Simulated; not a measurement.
# Si2In4S8, a composed functional: a self-consistent calculation at fixed positions

Program: an electronic-structure code (development build), plane waves with its own PAW datasets. The cell is a known structure type with other elements put in, at an estimated volume, with no exact symmetry. It was generated, and needn't be a real material.

## Input

Lengths are in Å, energies in eV and positions fractional. Keys for the starting density, mixing and convergence are left out.

```yaml
crystal:
  lattice:
    - [0.01608324, 5.34238074, 5.18811699]
    - [5.31869685, 0.02886664, 5.17533359]
    - [5.34482162, 5.35572311, 0.00274187]
  atoms:
    - { symbol: Si, position: [0.994609, 0.995637, 0.999834] }
    - { symbol: Si, position: [0.245398, 0.242551, 0.265949] }
    - { symbol: In, position: [0.621609, 0.61995, 0.634491] }
    - { symbol: In, position: [0.116805, 0.636252, 0.618531] }
    - { symbol: In, position: [0.627436, 0.632811, 0.12499] }
    - { symbol: In, position: [0.625534, 0.124728, 0.618726] }
    - { symbol: S, position: [0.396597, 0.392625, 0.37967] }
    - { symbol: S, position: [0.411827, 0.877261, 0.846998] }
    - { symbol: S, position: [0.369052, 0.396274, 0.835277] }
    - { symbol: S, position: [0.868623, 0.412503, 0.871069] }
    - { symbol: S, position: [0.844912, 0.389926, 0.382486] }
    - { symbol: S, position: [0.848961, 0.871439, 0.859926] }
    - { symbol: S, position: [0.390538, 0.828075, 0.390098] }
    - { symbol: S, position: [0.851937, 0.865177, 0.417615] }
kpoints:
  mp_grid: { grid: [3, 3, 3], shift: [0.0, 0.0, 0.0] }
magnetization:
  spin_polarized: false
scf:
  occupations: { method: gaussian, width: 0.0817 }
  lower_state_search: "off"
hamiltonian:
  pseudopotentials: { kind: paw }
  xc:
    exchange: { pbe: { weight: 1.0, kappa: 0.892, mu: 0.2556 } }
    correlation: lyp
total_charge: -2
basis:
  ecutwfc: 420
```

## Result

- Free energy: -31057.7925 eV per cell, -2218.4137 eV per atom (its zero depends on the PAW datasets)
- Energy extrapolated to zero smearing: -31057.7826 eV per cell
- Valence electrons: 110
- k-points at the start of the run: 14
- Spin: not polarised

Electrons near each atom are the smooth valence density's integral over a sphere (radii in Å: Si 1.40, In 1.40, S 1.32). The spheres may overlap, only waves up to 11 Å⁻¹ are summed, and the values aren't ionic charges.

| Atom | Electrons |
|---|---|
| Si 1 | 3.04 |
| Si 2 | 3.05 |
| In 3 | 11.73 |
| In 4 | 11.79 |
| In 5 | 11.81 |
| In 6 | 11.82 |
| S 7 | 5.58 |
| S 8 | 5.58 |
| S 9 | 5.53 |
| S 10 | 5.56 |
| S 11 | 5.56 |
| S 12 | 5.62 |
| S 13 | 5.61 |
| S 14 | 5.60 |

Long-wave Fourier components of the smooth valence density, as its integral over the cell times exp(-iG·r), in electrons:

| h k l | d, Å | Re | Im |
|---|---|---|---|
| 1 1 1 | 6.112 | -16.7 | -16.6 |
| 0 0 1 | 6.108 | -16.6 | 16.0 |
| 1 0 0 | 6.089 | -15.7 | 16.5 |
| 0 1 0 | 6.069 | -15.1 | 16.7 |
| 1 0 1 | 5.335 | 0.50 | 0.20 |
| 0 1 1 | 5.324 | -0.99 | 0.36 |
| 1 1 0 | 5.180 | -0.81 | 0.00 |
| 1 1 2 | 3.783 | 4.26 | 1.69 |
| 1 -1 0 | 3.753 | 4.04 | 0.64 |
| 2 1 1 | 3.722 | 4.22 | -0.36 |
| 1 0 -1 | 3.716 | 4.06 | 0.45 |
| 0 1 -1 | 3.711 | 4.00 | -0.77 |
| 1 2 1 | 3.709 | 4.30 | -1.88 |
| 2 1 2 | 3.216 | 11.9 | -13.0 |

This state isn't known to be the ground state.
